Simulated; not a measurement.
# Cd2Br2Cu, PBEsol with spin-orbit coupling: a self-consistent calculation at fixed positions

Program: an electronic-structure code (development build), plane waves with its own PAW datasets. The cell is a crystal's, with a point defect. It was generated, and needn't be a real material.

## Input

Lengths are in Å, energies in eV and positions fractional. Keys for the starting density, mixing and convergence are left out.

```yaml
crystal:
  lattice:
    - [0.0708, 4.663664, 0.152727]
    - [4.463841, 0.0708, -0.090888]
    - [2.375799, 2.184945, -5.765297]
  atoms:
    - { symbol: Cd, position: [0.120434, 0.11314, 0.774589] }
    - { symbol: Cd, position: [0.891903, 0.876858, 0.227048] }
    - { symbol: Br, position: [0.349082, 0.353442, 0.305018] }
    - { symbol: Br, position: [0.654026, 0.648836, 0.694525] }
    - { symbol: Cu, position: [0.176613, 0.825563, 0.481689], spin: 1, spin_axis: [0.35957, 0.33068, -0.87256] }
kpoints:
  mp_grid: { grid: [4, 5, 3], shift: [0.5, 0.0, 0.0] }
magnetization:
  noncollinear: true
  spin_orbit: true
scf:
  occupations: { method: fermi_dirac }
hamiltonian:
  pseudopotentials: { kind: paw_fr }
  xc: pbesol
basis:
  ecutwfc: 420
```

## Result

- Free energy: -28435.9859 eV per cell, -5687.1972 eV per atom (its zero depends on the PAW datasets)
- Energy extrapolated to zero smearing: -28435.9563 eV per cell
- Valence electrons: 73
- k-points at the start of the run: 60
- Spin: spinor wavefunctions, with every site's spin moment under 0.01 μB

Electrons near each atom are the smooth valence density's integral over a sphere (radii in Å: Cd 1.40, Br 1.40, Cu 1.40). The spheres may overlap, only waves up to 11 Å⁻¹ are summed, and the values aren't ionic charges.

| Atom | Electrons |
|---|---|
| Cd 1 | 18.75 |
| Cd 2 | 18.80 |
| Br 3 | 6.16 |
| Br 4 | 6.08 |
| Cu 5 | 18.80 |

Long-wave Fourier components of the smooth valence density, as its integral over the cell times exp(-iG·r), in electrons:

| h k l | d, Å | Re | Im |
|---|---|---|---|
| 0 0 1 | 5.784 | -15.8 | -2.01 |
| 1 0 0 | 4.419 | 26.7 | -15.8 |
| 1 0 1 | 4.224 | 10.5 | 12.7 |
| 0 1 1 | 4.219 | 14.3 | -14.7 |
| 0 1 0 | 4.106 | 25.7 | 15.3 |
| 1 1 1 | 3.274 | 19.9 | -2.00 |
| 1 -1 0 | 3.168 | 25.2 | -14.0 |
| 1 0 -1 | 3.069 | -13.9 | 14.2 |
| 0 1 2 | 2.977 | -4.50 | 13.7 |
| 0 0 2 | 2.892 | -15.0 | 3.52 |
| 1 0 2 | 2.879 | 0.46 | -10.3 |
| 1 1 0 | 2.869 | 15.6 | -0.17 |
| 1 -1 -1 | 2.869 | 12.3 | 10.2 |
| 0 1 -1 | 2.860 | -17.4 | -12.4 |

This state isn't known to be the ground state.
